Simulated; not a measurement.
# O4AsB, PBE: a self-consistent calculation at fixed positions

Program: an electronic-structure code (development build), plane waves with its own PAW datasets. The cell matches entry 1534965 of the Crystallography Open Database, at 0.991 times its volume per atom.

## Input

Lengths are in Å, energies in eV and positions fractional. Keys for the starting density, mixing and convergence are left out.

```yaml
crystal:
  lattice:
    - [0.0, 4.45215, 0.0]
    - [4.45215, 0.0, 0.0]
    - [2.226075, 2.226075, -3.396557]
  atoms:
    - { symbol: O, position: [0.40589, 0.29022, 0.73524] }
    - { symbol: O, position: [0.70978, 0.14113, 0.26476] }
    - { symbol: O, position: [0.85887, 0.97454, 0.73524] }
    - { symbol: O, position: [0.02546, 0.59411, 0.26476] }
    - { symbol: As, position: [0.0, 0.0, 0.0] }
    - { symbol: B, position: [0.75, 0.25, 0.5] }
kpoints:
  mp_grid: { grid: [5, 5, 5], shift: [0.0, 0.0, 0.0] }
magnetization:
  spin_polarized: false
scf:
  occupations: { method: cold, width: 0.2155 }
  lower_state_search: "off"
hamiltonian:
  pseudopotentials: { kind: paw }
  xc: pbe
basis:
  ecutwfc: 420
```

## Result

- Free energy: -7281.7782 eV per cell, -1213.6297 eV per atom (its zero depends on the PAW datasets)
- Energy extrapolated to zero smearing: -7281.7782 eV per cell
- Valence electrons: 42
- k-points at the start of the run: 21
- Spin: not polarised

Electrons near each atom are the smooth valence density's integral over a sphere (radii in Å: O 0.95, As 1.40, B 1.15). The spheres may overlap, only waves up to 11 Å⁻¹ are summed, and the values aren't ionic charges.

| Atom | Electrons |
|---|---|
| O 1 | 5.95 |
| O 2 | 5.95 |
| O 3 | 5.95 |
| O 4 | 5.95 |
| As 5 | 17.03 |
| B 6 | 5.06 |

Long-wave Fourier components of the smooth valence density, as its integral over the cell times exp(-iG·r), in electrons:

| h k l | d, Å | Re | Im |
|---|---|---|---|
| 0 1 0 | 3.724 | 13.6 | -6.60 |
| 0 1 1 | 3.724 | 13.6 | 6.60 |
| 1 0 0 | 3.724 | 13.6 | 6.60 |
| 1 0 1 | 3.724 | 13.6 | -6.60 |
| 0 0 1 | 3.397 | 7.37 | 0.00 |
| 1 1 1 | 3.148 | 7.35 | 0.00 |
| 1 -1 0 | 3.148 | 7.35 | 0.00 |
| 1 1 0 | 2.309 | 8.93 | 12.0 |
| 1 1 2 | 2.309 | 8.93 | -12.0 |
| 1 -1 1 | 2.309 | 8.93 | 12.0 |
| 1 -1 -1 | 2.309 | 8.93 | -12.0 |
| 0 2 1 | 2.226 | -0.88 | 0.00 |
| 2 0 1 | 2.226 | -0.88 | 0.00 |
| 0 1 2 | 2.018 | 5.24 | 2.18 |

This state isn't known to be the ground state.
